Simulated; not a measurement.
# Pb4Au2F2Cl2, PBE: a self-consistent calculation at fixed positions

Program: an electronic-structure code (development build), plane waves with its own PAW datasets. The cell is a known structure type with other elements put in, at an estimated volume. It was generated, and needn't be a real material.

## Input

Lengths are in Å, energies in eV and positions fractional. Keys for the starting density, mixing and convergence are left out.

```yaml
crystal:
  lattice:
    - [-5.931797, 0.0, 0.0]
    - [0.0, -5.936773, 0.0]
    - [0.0, 2.968387, 6.500295]
  atoms:
    - { symbol: Pb, position: [0.77954, 0.89651, 0.29302] }
    - { symbol: Pb, position: [0.22046, 0.39651, 0.29302] }
    - { symbol: Pb, position: [0.77954, 0.60349, 0.70698] }
    - { symbol: Pb, position: [0.22046, 0.10349, 0.70698] }
    - { symbol: Au, position: [0.0, 0.25, 0.5] }
    - { symbol: Au, position: [0.0, 0.75, 0.5] }
    - { symbol: F, position: [0.5, 0.25, 0.5] }
    - { symbol: F, position: [0.5, 0.75, 0.5] }
    - { symbol: Cl, position: [0.7773, 0.25, 0.0] }
    - { symbol: Cl, position: [0.2227, 0.75, 0.0] }
kpoints:
  mp_grid: { grid: [3, 4, 3], shift: [0.0, 0.5, 0.5] }
magnetization:
  spin_polarized: false
scf:
  occupations: { method: cold, width: 0.0202 }
  lower_state_search: "off"
hamiltonian:
  pseudopotentials: { kind: paw }
  xc: pbe
basis:
  ecutwfc: 420
```

## Result

- Free energy: -77694.6449 eV per cell, -7769.4645 eV per atom (its zero depends on the PAW datasets)
- Energy extrapolated to zero smearing: -77694.6446 eV per cell
- Valence electrons: 122
- k-points at the start of the run: 12
- Spin: not polarised

Electrons near each atom are the smooth valence density's integral over a sphere (radii in Å: Pb 1.40, Au 1.40, F 0.96, Cl 1.28). The spheres may overlap, only waves up to 11 Å⁻¹ are summed, and the values aren't ionic charges.

| Atom | Electrons |
|---|---|
| Pb 1 | 12.25 |
| Pb 2 | 12.25 |
| Pb 3 | 12.25 |
| Pb 4 | 12.25 |
| Au 5 | 18.64 |
| Au 6 | 18.64 |
| F 7 | 6.64 |
| F 8 | 6.64 |
| Cl 9 | 6.13 |
| Cl 10 | 6.13 |

Long-wave Fourier components of the smooth valence density, as its integral over the cell times exp(-iG·r), in electrons:

| h k l | d, Å | Re | Im |
|---|---|---|---|
| 0 0 1 | 6.500 | -47.6 | 0.00 |
| 1 0 0 | 5.932 | 30.4 | 0.00 |
| 1 0 1 | 4.382 | -17.7 | 0.00 |
| 1 0 -1 | 4.382 | -17.7 | 0.00 |
| 1 1 -1 | 3.993 | -13.0 | 0.00 |
| 1 -1 1 | 3.993 | 13.0 | 0.00 |
| 1 1 0 | 3.993 | -13.0 | 0.00 |
| 1 -1 0 | 3.993 | 13.0 | 0.00 |
| 0 0 2 | 3.250 | 16.7 | 0.00 |
| 1 1 1 | 3.014 | 34.3 | 0.00 |
| 1 1 -2 | 3.014 | 34.3 | 0.00 |
| 1 -1 2 | 3.014 | -34.3 | 0.00 |
| 1 -1 -1 | 3.014 | -34.3 | 0.00 |
| 0 2 -1 | 2.968 | -2.32 | 0.00 |

This state isn't known to be the ground state.
